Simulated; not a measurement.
# S4GaInCd, PBE: a self-consistent calculation at fixed positions

Program: an electronic-structure code (development build), plane waves with its own PAW datasets. The cell is strained, with displaced atoms. It was generated, and needn't be a real material.

## Input

Lengths are in Å, energies in eV and positions fractional. Keys for the starting density, mixing and convergence are left out.

```yaml
crystal:
  lattice:
    - [3.843884, -0.050207, 0.056875]
    - [-1.965423, 3.381164, 0.063295]
    - [0.184863, 0.344288, 12.286971]
  atoms:
    - { symbol: S, position: [0.997885, 0.953495, 0.352438] }
    - { symbol: S, position: [0.316082, 0.657626, 0.09306] }
    - { symbol: Ga, position: [0.325927, 0.684048, 0.305645] }
    - { symbol: In, position: [0.373262, 0.680699, 0.835344] }
    - { symbol: Cd, position: [0.035361, 0.010636, 0.537069] }
    - { symbol: S, position: [0.696166, 0.389706, 0.926008] }
    - { symbol: S, position: [0.324132, 0.661992, 0.614629] }
kpoints:
  mp_grid: { grid: [6, 5, 2], shift: [0.0, 0.5, 0.0] }
magnetization:
  spin_polarized: false
scf:
  occupations: { method: fermi_dirac }
  lower_state_search: "off"
hamiltonian:
  pseudopotentials: { kind: paw }
  xc: pbe
basis:
  ecutwfc: 420
```

## Result

- Free energy: -21243.4600 eV per cell, -3034.7800 eV per atom (its zero depends on the PAW datasets)
- Energy extrapolated to zero smearing: -21243.4121 eV per cell
- Valence electrons: 70
- k-points at the start of the run: 32
- Spin: not polarised

Electrons near each atom are the smooth valence density's integral over a sphere (radii in Å: S 1.32, Ga 1.40, In 1.40, Cd 1.40). The spheres may overlap, only waves up to 11 Å⁻¹ are summed, and the values aren't ionic charges.

| Atom | Electrons |
|---|---|
| S 1 | 5.66 |
| S 2 | 4.99 |
| Ga 3 | 12.23 |
| In 4 | 11.52 |
| Cd 5 | 19.09 |
| S 6 | 5.30 |
| S 7 | 5.49 |

Long-wave Fourier components of the smooth valence density, as its integral over the cell times exp(-iG·r), in electrons:

| h k l | d, Å | Re | Im |
|---|---|---|---|
| 0 0 1 | 12.269 | -14.6 | 1.91 |
| 0 0 2 | 6.134 | 5.99 | 8.11 |
| 0 0 3 | 4.090 | -6.92 | 17.5 |
| 1 -1 0 | 3.373 | 3.95 | 14.4 |
| 0 1 0 | 3.351 | 4.33 | 19.4 |
| 1 0 0 | 3.294 | 3.36 | -19.9 |
| 0 1 1 | 3.280 | -14.9 | -0.12 |
| 1 -1 -1 | 3.253 | -17.0 | -1.80 |
| 1 -1 1 | 3.251 | -14.6 | 4.92 |
| 1 0 1 | 3.226 | -20.5 | 4.56 |
| 0 1 -1 | 3.188 | -21.0 | -0.88 |
| 1 0 -1 | 3.139 | -13.8 | 5.65 |
| 0 0 4 | 3.067 | -2.33 | -28.0 |
| 0 1 2 | 3.013 | 6.86 | -18.1 |

This state isn't known to be the ground state.
